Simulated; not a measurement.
# SnLuAu, PBE: a self-consistent calculation at fixed positions

Program: an electronic-structure code (development build), plane waves with its own PAW datasets. The cell is strained, with displaced atoms. It was generated, and needn't be a real material.

## Input

Lengths are in Å, energies in eV and positions fractional. Keys for the starting density, mixing and convergence are left out.

```yaml
crystal:
  lattice:
    - [0.010674, 3.541323, 3.333537]
    - [3.210268, 0.118861, 3.22535]
    - [3.282856, 3.505724, 0.046273]
  atoms:
    - { symbol: Sn, position: [0.905957, 0.074524, 0.930855] }
    - { symbol: Lu, position: [0.461152, 0.572102, 0.444226] }
    - { symbol: Au, position: [0.160191, 0.250966, 0.292048] }
kpoints:
  mp_grid: { grid: [5, 5, 5], shift: [0.5, 0.0, 0.5] }
magnetization:
  spin_polarized: false
scf:
  occupations: { method: fermi_dirac }
  lower_state_search: "off"
hamiltonian:
  pseudopotentials: { kind: paw }
  xc: pbe
basis:
  ecutwfc: 420
```

## Result

- Free energy: -33907.1601 eV per cell, -11302.3867 eV per atom (its zero depends on the PAW datasets)
- Energy extrapolated to zero smearing: -33907.1532 eV per cell
- Valence electrons: 58
- k-points at the start of the run: 63
- Spin: not polarised

Electrons near each atom are the smooth valence density's integral over a sphere (radii in Å: Sn 1.40, Lu 1.40, Au 1.40). The spheres may overlap, only waves up to 11 Å⁻¹ are summed, and the values aren't ionic charges.

| Atom | Electrons |
|---|---|
| Sn 1 | 12.44 |
| Lu 2 | 22.96 |
| Au 3 | 18.16 |

Long-wave Fourier components of the smooth valence density, as the integral over the cell of the density times exp(-iG·r), in electrons:

| h k l | d, Å | Re | Im |
|---|---|---|---|
| 1 1 1 | 3.891 | -15.0 | 16.0 |
| 1 0 0 | 3.879 | -3.13 | -11.1 |
| 0 0 1 | 3.827 | -13.0 | -16.1 |
| 0 1 0 | 3.715 | -8.65 | -9.66 |
| 1 0 1 | 3.460 | 7.58 | 14.3 |
| 1 1 0 | 3.253 | 15.6 | -9.31 |
| 0 1 1 | 3.240 | 14.5 | 1.18 |
| 2 1 1 | 2.427 | 22.6 | 18.6 |
| 1 1 2 | 2.396 | 25.8 | 12.7 |
| 1 -1 0 | 2.336 | 21.6 | 19.5 |
| 1 0 -1 | 2.319 | 26.3 | 5.91 |
| 0 1 -1 | 2.317 | 22.3 | -12.9 |
| 1 2 1 | 2.273 | 27.7 | -1.34 |
| 2 1 2 | 2.100 | -5.75 | -9.60 |

This state isn't known to be the ground state.
